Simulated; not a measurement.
# H2Pb2S2O8, r2SCAN: a self-consistent calculation at fixed positions

Program: an electronic-structure code (development build), plane waves with its own PAW datasets. The cell is a known structure type with other elements put in, then strained and with its atoms displaced. It was generated, and needn't be a real material.

## Input

Lengths are in Å, energies in eV and positions fractional. Keys for the starting density, mixing and convergence are left out.

```yaml
crystal:
  lattice:
    - [5.444772, -0.126033, 0.021514]
    - [-0.209439, 9.11084, 0.070124]
    - [0.016915, 0.033176, 4.249222]
  atoms:
    - { symbol: H, position: [0.996817, 0.128748, 0.251531] }
    - { symbol: H, position: [0.500215, 0.86175, 0.749607] }
    - { symbol: Pb, position: [0.495895, 0.316367, 0.71741] }
    - { symbol: Pb, position: [0.001919, 0.679982, 0.224826] }
    - { symbol: S, position: [0.503562, 0.536296, 0.163024] }
    - { symbol: S, position: [0.001548, 0.468766, 0.664386] }
    - { symbol: O, position: [0.988351, 0.954398, 0.136348] }
    - { symbol: O, position: [0.499818, 0.046344, 0.645791] }
    - { symbol: O, position: [0.247342, 0.219249, 0.14118] }
    - { symbol: O, position: [0.247037, 0.776608, 0.636349] }
    - { symbol: O, position: [0.743908, 0.221257, 0.138334] }
    - { symbol: O, position: [0.750479, 0.772605, 0.6359] }
    - { symbol: O, position: [0.00149, 0.131496, 0.623969] }
    - { symbol: O, position: [0.494223, 0.863214, 0.123918] }
kpoints:
  mp_grid: { grid: [4, 2, 4], shift: [0.0, 0.0, 0.5] }
magnetization:
  spin_polarized: false
scf:
  occupations: { method: fermi_dirac }
  lower_state_search: "off"
hamiltonian:
  pseudopotentials: { kind: paw }
  xc: r2scan
basis:
  ecutwfc: 500
```

## Result

- Free energy: -30194.7358 eV per cell, -2156.7668 eV per atom (its zero depends on the PAW datasets)
- Energy extrapolated to zero smearing: -30194.3337 eV per cell
- Valence electrons: 90
- k-points at the start of the run: 16
- Spin: not polarised

Electrons near each atom are the smooth valence density's integral over a sphere (radii in Å: H 0.66, Pb 1.40, S 1.32, O 0.95). The spheres may overlap, only waves up to 11 Å⁻¹ are summed, and the values aren't ionic charges.

| Atom | Electrons |
|---|---|
| H 1 | 0.41 |
| H 2 | 0.40 |
| Pb 3 | 11.69 |
| Pb 4 | 11.71 |
| S 5 | 4.95 |
| S 6 | 4.98 |
| O 7 | 5.16 |
| O 8 | 5.16 |
| O 9 | 5.29 |
| O 10 | 5.29 |
| O 11 | 5.26 |
| O 12 | 5.27 |
| O 13 | 5.14 |
| O 14 | 5.14 |

Long-wave Fourier components of the smooth valence density, as its integral over the cell times exp(-iG·r), in electrons:

| h k l | d, Å | Re | Im |
|---|---|---|---|
| 0 1 0 | 9.103 | 2.92 | 0.25 |
| 1 0 0 | 5.440 | -0.01 | -0.19 |
| 1 -1 0 | 4.768 | 0.07 | -11.2 |
| 1 1 0 | 4.578 | -0.26 | 11.2 |
| 0 2 0 | 4.551 | -17.9 | -1.27 |
| 0 0 1 | 4.249 | -0.38 | -0.02 |
| 0 1 1 | 3.873 | 9.47 | -1.84 |
| 0 1 -1 | 3.827 | -8.49 | -2.13 |
| 1 -2 0 | 3.573 | 0.58 | 16.0 |
| 1 2 0 | 3.414 | 0.93 | -14.7 |
| 1 0 1 | 3.362 | -0.69 | -12.2 |
| 1 0 -1 | 3.335 | -1.33 | 12.7 |
| 1 -1 -1 | 3.173 | 2.27 | 1.51 |
| 1 -1 1 | 3.171 | 2.88 | -0.40 |

This state isn't known to be the ground state.
